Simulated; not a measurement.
# Sb2IO4Lu, a composed functional: a self-consistent calculation at fixed positions

Program: an electronic-structure code (development build), plane waves with its own PAW datasets. The cell is a known structure type with other elements put in, then strained and with its atoms displaced. It was generated, and needn't be a real material.

## Input

Lengths are in Å, energies in eV and positions fractional. Keys for the starting density, mixing and convergence are left out.

```yaml
crystal:
  lattice:
    - [3.85677, -0.025216, 0.013756]
    - [-0.025216, 3.837914, 0.019454]
    - [0.033914, 0.047961, 9.425682]
  atoms:
    - { symbol: Sb, position: [0.443237, 0.542071, 0.74609] }
    - { symbol: Sb, position: [0.485459, 0.521816, 0.249762] }
    - { symbol: I, position: [0.978197, 0.008473, 0.485429] }
    - { symbol: O, position: [0.520472, 0.011809, 0.853841] }
    - { symbol: O, position: [0.987173, 0.483291, 0.85433] }
    - { symbol: O, position: [0.537436, 0.998838, 0.138421] }
    - { symbol: O, position: [0.99998, 0.551612, 0.138196] }
    - { symbol: Lu, position: [0.007598, 0.031933, 0.005001] }
kpoints:
  mp_grid: { grid: [5, 5, 2], shift: [0.0, 0.5, 0.5] }
magnetization:
  spin_polarized: false
scf:
  occupations: { method: fermi_dirac, width: 0.1231 }
  lower_state_search: "off"
hamiltonian:
  pseudopotentials: { kind: paw }
  xc: { exchange: r2scan, correlation: pbesol }
total_charge: 2
basis:
  ecutwfc: 500
```

## Result

- Free energy: -37614.0945 eV per cell, -4701.7618 eV per atom (its zero depends on the PAW datasets)
- Energy extrapolated to zero smearing: -37614.0055 eV per cell
- Valence electrons: 94
- k-points at the start of the run: 25
- Spin: not polarised

Electrons near each atom are the smooth valence density's integral over a sphere (radii in Å: Sb 1.40, I 1.40, O 0.95, Lu 1.40). The spheres may overlap, only waves up to 11 Å⁻¹ are summed, and the values aren't ionic charges.

| Atom | Electrons |
|---|---|
| Sb 1 | 12.76 |
| Sb 2 | 12.71 |
| I 3 | 14.77 |
| O 4 | 5.64 |
| O 5 | 5.68 |
| O 6 | 5.69 |
| O 7 | 5.69 |
| Lu 8 | 22.83 |

Long-wave Fourier components of the smooth valence density, as its integral over the cell times exp(-iG·r), in electrons:

| h k l | d, Å | Re | Im |
|---|---|---|---|
| 0 0 1 | 9.425 | 22.2 | -1.84 |
| 0 0 2 | 4.713 | 6.41 | 0.32 |
| 1 0 0 | 3.856 | 11.6 | -1.55 |
| 0 1 0 | 3.837 | 11.2 | 0.33 |
| 1 0 1 | 3.578 | 10.6 | -2.14 |
| 0 1 1 | 3.567 | 8.08 | -4.24 |
| 1 0 -1 | 3.560 | 5.24 | 0.13 |
| 0 1 -1 | 3.542 | 6.99 | -1.13 |
| 0 0 3 | 3.142 | -8.27 | -5.66 |
| 1 0 2 | 2.995 | 43.4 | 4.95 |
| 0 1 2 | 2.991 | 45.7 | -6.41 |
| 1 0 -2 | 2.974 | 43.8 | 2.79 |
| 0 1 -2 | 2.961 | 41.0 | -8.29 |
| 1 -1 0 | 2.738 | 23.0 | 10.8 |

This state isn't known to be the ground state.
